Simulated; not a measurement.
# ScSi6, r2SCAN: a self-consistent calculation at fixed positions

Program: an electronic-structure code (development build), plane waves with its own PAW datasets. The cell is a known structure type with other elements put in, then strained and with its atoms displaced. It was generated, and needn't be a real material.

## Input

Lengths are in Å, energies in eV and positions fractional. Keys for the starting density, mixing and convergence are left out.

```yaml
crystal:
  lattice:
    - [4.877416, -0.124714, -0.090518]
    - [-0.124714, 4.954495, -0.029653]
    - [-0.090518, -0.029653, 5.102058]
  atoms:
    - { symbol: Sc, position: [0.982738, 0.047194, 0.012361] }
    - { symbol: Si, position: [0.212255, 0.497095, 0.518262] }
    - { symbol: Si, position: [0.496803, 0.224011, 0.494785] }
    - { symbol: Si, position: [0.778686, 0.491507, 0.497916] }
    - { symbol: Si, position: [0.509845, 0.73852, 0.484356] }
    - { symbol: Si, position: [0.500332, 0.468946, 0.202008] }
    - { symbol: Si, position: [0.505828, 0.47911, 0.799351] }
kpoints:
  mp_grid: { grid: [4, 4, 4], shift: [0.0, 0.5, 0.5] }
magnetization:
  spin_polarized: false
scf:
  occupations: { method: fermi_dirac, width: 0.0469 }
  lower_state_search: "off"
hamiltonian:
  pseudopotentials: { kind: paw }
  xc: r2scan
basis:
  ecutwfc: 500
```

## Result

- Free energy: -5953.2611 eV per cell, -850.4659 eV per atom (its zero depends on the PAW datasets)
- Energy extrapolated to zero smearing: -5953.2430 eV per cell
- Valence electrons: 35
- k-points at the start of the run: 32
- Spin: not polarised

Electrons near each atom are the smooth valence density's integral over a sphere (radii in Å: Sc 1.40, Si 1.40). The spheres may overlap, only waves up to 11 Å⁻¹ are summed, and the values aren't ionic charges.

| Atom | Electrons |
|---|---|
| Sc 1 | 9.16 |
| Si 2 | 5.13 |
| Si 3 | 5.23 |
| Si 4 | 5.43 |
| Si 5 | 5.32 |
| Si 6 | 5.12 |
| Si 7 | 5.02 |

Long-wave Fourier components of the smooth valence density, as its integral over the cell times exp(-iG·r), in electrons:

| h k l | d, Å | Re | Im |
|---|---|---|---|
| 0 0 1 | 5.099 | -0.39 | -0.76 |
| 0 1 0 | 4.949 | -1.94 | -3.51 |
| 1 0 0 | 4.870 | -0.81 | 1.16 |
| 1 0 -1 | 3.588 | 8.56 | 0.92 |
| 0 1 -1 | 3.575 | 9.25 | -1.45 |
| 1 -1 0 | 3.564 | 9.16 | 2.17 |
| 0 1 1 | 3.528 | 8.82 | -2.82 |
| 1 0 1 | 3.459 | 8.79 | 0.38 |
| 1 1 0 | 3.386 | 9.07 | -0.92 |
| 1 -1 -1 | 2.945 | 6.34 | 2.85 |
| 1 -1 1 | 2.897 | 6.37 | 1.85 |
| 1 1 -1 | 2.867 | 6.83 | -0.54 |
| 1 1 1 | 2.777 | 6.09 | -1.46 |
| 0 0 2 | 2.550 | 7.14 | -0.78 |

This state isn't known to be the ground state.
